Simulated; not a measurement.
# MnGa6Gd2, PBE +U: a self-consistent calculation at fixed positions

Program: an electronic-structure code (development build), plane waves with its own PAW datasets. The cell is strained, with displaced atoms. It was generated, and needn't be a real material.

## Input

Lengths are in Å, energies in eV and positions fractional. Keys for the starting density, mixing and convergence are left out.

```yaml
crystal:
  lattice:
    - [0.034505, 4.365173, 4.512861]
    - [4.383371, 0.031274, 4.516092]
    - [4.462806, 4.447839, -0.048161]
  atoms:
    - { symbol: Mn, position: [0.527152, 0.469133, 0.509013] }
    - { symbol: Ga, position: [0.783299, 0.196058, 0.21702] }
    - { symbol: Ga, position: [0.199512, 0.792486, 0.204214] }
    - { symbol: Ga, position: [0.204288, 0.784964, 0.796401] }
    - { symbol: Ga, position: [0.748477, 0.222325, 0.805154] }
    - { symbol: Ga, position: [0.232006, 0.232976, 0.760426] }
    - { symbol: Ga, position: [0.775948, 0.803178, 0.205968] }
    - { symbol: Gd, position: [0.229681, 0.244616, 0.277903] }
    - { symbol: Gd, position: [0.759587, 0.751375, 0.756356] }
kpoints:
  mp_grid: { grid: [4, 4, 4], shift: [0.0, 0.0, 0.5] }
magnetization:
  spin_polarized: true
scf:
  occupations: { method: fermi_dirac }
hamiltonian:
  pseudopotentials: { kind: paw }
  xc: pbe
  hubbard:
    projectors: atomic
    sites:
      - { species: Gd, l: f, u_eff: 2.27 }
      - { species: Mn, l: d, u_eff: 1.1 }
basis:
  ecutwfc: 420
```

## Result

- Free energy: -45264.4105 eV per cell, -5029.3789 eV per atom (its zero depends on the PAW datasets)
- Energy extrapolated to zero smearing: -45264.3605 eV per cell
- Valence electrons: 129
- k-points at the start of the run: 32
- Spin: collinear
- Total spin moment of the cell: about 11.5 μB

Electrons near each atom are the smooth valence density's integral over a sphere (radii in Å: Mn 1.40, Ga 1.40, Gd 1.40). The spheres may overlap, only waves up to 11 Å⁻¹ are summed, and the values aren't ionic charges. The spin moments are the program's own, from other spheres that don't overlap.

| Atom | Electrons | Spin moment, μB |
|---|---|---|
| Mn 1 | 14.44 | -2.87 |
| Ga 2 | 12.23 | 0.02 |
| Ga 3 | 12.15 | 0.01 |
| Ga 4 | 12.11 | 0.02 |
| Ga 5 | 12.24 | 0.02 |
| Ga 6 | 12.05 | 0.01 |
| Ga 7 | 12.24 | 0.01 |
| Gd 8 | 15.71 | 7.07 |
| Gd 9 | 15.72 | 7.07 |

Long-wave Fourier components of the smooth valence density, as its integral over the cell times exp(-iG·r), in electrons:

| h k l | d, Å | Re | Im |
|---|---|---|---|
| 0 0 1 | 5.213 | 1.38 | 0.91 |
| 1 1 1 | 5.139 | 1.53 | 1.22 |
| 0 1 0 | 5.088 | 3.79 | -2.92 |
| 1 0 0 | 5.083 | 1.85 | 3.02 |
| 1 1 0 | 4.538 | 8.52 | 6.52 |
| 0 1 1 | 4.405 | 9.90 | 2.17 |
| 1 0 1 | 4.390 | 9.31 | -1.72 |
| 1 0 -1 | 3.176 | 15.9 | 6.34 |
| 0 1 -1 | 3.173 | 17.4 | 11.3 |
| 1 1 2 | 3.150 | 18.6 | -4.41 |
| 1 2 1 | 3.145 | 17.9 | 2.11 |
| 2 1 1 | 3.137 | 16.0 | -4.24 |
| 1 -1 0 | 3.070 | 16.4 | -4.97 |
| 1 1 -1 | 2.744 | -4.71 | 3.31 |

This state isn't known to be the ground state.
